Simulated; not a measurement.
# Ba2Na2O6B2, r2SCAN: a self-consistent calculation at fixed positions

Program: an electronic-structure code (development build), plane waves with its own PAW datasets. The cell is a slab in vacuum. It was generated, and needn't be a real material.

## Input

Lengths are in Å, energies in eV and positions fractional. Keys for the starting density, mixing and convergence are left out.

```yaml
crystal:
  lattice:
    - [5.601002, 0.0, 0.0]
    - [0.913199, -6.278846, 0.0]
    - [0.0, 0.0, 14.723977]
  atoms:
    - { symbol: Ba, position: [0.739161, 0.268383, 0.057769] }
    - { symbol: Ba, position: [0.70475, 0.818, 0.272457] }
    - { symbol: Na, position: [0.25063, 0.034009, 0.16448] }
    - { symbol: Na, position: [0.222627, 0.487295, 0.16353] }
    - { symbol: O, position: [0.958105, 0.834667, 0.083926] }
    - { symbol: O, position: [0.50304, 0.23506, 0.228498] }
    - { symbol: O, position: [0.186729, 0.765879, 0.283424] }
    - { symbol: O, position: [0.924822, 0.338361, 0.229453] }
    - { symbol: O, position: [0.263952, 0.315892, 0.038169] }
    - { symbol: O, position: [0.513889, 0.724338, 0.108632] }
    - { symbol: B, position: [0.772601, 0.743919, 0.05875] }
    - { symbol: B, position: [0.71657, 0.294392, 0.283176] }
kpoints:
  mp_grid: { grid: [3, 3, 1], shift: [0.5, 0.0, 0.0] }
magnetization:
  spin_polarized: false
scf:
  occupations: { method: fermi_dirac }
  lower_state_search: "off"
hamiltonian:
  pseudopotentials: { kind: paw }
  xc: r2scan
basis:
  ecutwfc: 500
```

## Result

- Free energy: -18632.2516 eV per cell, -1552.6876 eV per atom (its zero depends on the PAW datasets)
- Energy extrapolated to zero smearing: -18632.1155 eV per cell
- Valence electrons: 80
- k-points at the start of the run: 5
- Spin: not polarised

Electrons near each atom are the smooth valence density's integral over a sphere (radii in Å: Ba 1.40, Na 1.40, O 0.95, B 1.15). The spheres may overlap, only waves up to 11 Å⁻¹ are summed, and the values aren't ionic charges.

| Atom | Electrons |
|---|---|
| Ba 1 | 7.33 |
| Ba 2 | 7.33 |
| Na 3 | 8.37 |
| Na 4 | 8.54 |
| O 5 | 5.80 |
| O 6 | 5.68 |
| O 7 | 5.45 |
| O 8 | 5.69 |
| O 9 | 5.48 |
| O 10 | 5.55 |
| B 11 | 3.72 |
| B 12 | 3.32 |

Long-wave Fourier components of the smooth valence density, as its integral over the cell times exp(-iG·r), in electrons:

| h k l | d, Å | Re | Im |
|---|---|---|---|
| 0 0 1 | 14.724 | 34.6 | -57.6 |
| 0 0 2 | 7.362 | -17.4 | -32.6 |
| 0 1 0 | 6.279 | -1.10 | -2.51 |
| 0 1 1 | 5.776 | -1.72 | -5.53 |
| 0 1 -1 | 5.776 | -2.70 | -5.04 |
| 1 0 0 | 5.543 | -0.24 | -5.27 |
| 1 0 1 | 5.187 | -5.04 | -3.45 |
| 1 0 -1 | 5.187 | 5.16 | -4.45 |
| 0 0 3 | 4.908 | -7.03 | -0.12 |
| 0 1 2 | 4.777 | -5.02 | -0.68 |
| 0 1 -2 | 4.777 | 1.79 | -3.70 |
| 1 1 0 | 4.488 | -2.04 | 4.71 |
| 1 0 2 | 4.428 | -7.49 | 4.17 |
| 1 0 -2 | 4.428 | 9.18 | 3.12 |

This state isn't known to be the ground state.
